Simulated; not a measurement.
# Te2Zr, PBE: a self-consistent calculation at fixed positions

Program: an electronic-structure code (development build), plane waves with its own PAW datasets. The cell is a known structure type with other elements put in, at an estimated volume. It was generated, and needn't be a real material.

## Input

Lengths are in Å, energies in eV and positions fractional. Keys for the starting density, mixing and convergence are left out.

```yaml
crystal:
  lattice:
    - [3.416371, 1.996118, 0.0]
    - [3.416371, -1.996118, 0.0]
    - [1.155304, 0.0, -12.650579]
  atoms:
    - { symbol: Te, position: [0.3142, 0.3142, 0.124] }
    - { symbol: Te, position: [0.6858, 0.6858, 0.876] }
    - { symbol: Zr, position: [0.0, 0.0, 0.0] }
kpoints:
  mp_grid: { grid: [5, 5, 2], shift: [0.0, 0.0, 0.5] }
magnetization:
  spin_polarized: false
scf:
  occupations: { method: fermi_dirac }
  lower_state_search: "off"
hamiltonian:
  pseudopotentials: { kind: paw }
  xc: pbe
basis:
  ecutwfc: 420
```

## Result

- Free energy: -18145.8642 eV per cell, -6048.6214 eV per atom (its zero depends on the PAW datasets)
- Energy extrapolated to zero smearing: -18145.8438 eV per cell
- Valence electrons: 44
- k-points at the start of the run: 15
- Spin: not polarised

Electrons near each atom are the smooth valence density's integral over a sphere (radii in Å: Te 1.40, Zr 1.40). The spheres may overlap, only waves up to 11 Å⁻¹ are summed, and the values aren't ionic charges.

| Atom | Electrons |
|---|---|
| Te 1 | 14.29 |
| Te 2 | 14.29 |
| Zr 3 | 10.15 |

Long-wave Fourier components of the smooth valence density, as the integral over the cell of the density times exp(-iG·r), in electrons:

| h k l | d, Å | Re | Im |
|---|---|---|---|
| 0 0 1 | 12.651 | 33.3 | 0.00 |
| 0 0 2 | 6.325 | 10.3 | 0.00 |
| 0 0 3 | 4.217 | -8.44 | 0.00 |
| 0 1 0 | 3.443 | -1.47 | 0.00 |
| 1 0 0 | 3.443 | -1.47 | 0.00 |
| 1 1 0 | 3.402 | -7.70 | 0.00 |
| 1 1 1 | 3.363 | 6.93 | 0.00 |
| 0 1 1 | 3.362 | -12.5 | 0.00 |
| 1 0 1 | 3.362 | -12.5 | 0.00 |
| 0 1 -1 | 3.284 | 13.9 | 0.00 |
| 1 0 -1 | 3.284 | 13.9 | 0.00 |
| 1 1 -1 | 3.213 | -13.6 | 0.00 |
| 0 0 4 | 3.163 | -13.4 | 0.00 |
| 1 1 2 | 3.117 | 20.0 | 0.00 |

This state isn't known to be the ground state.
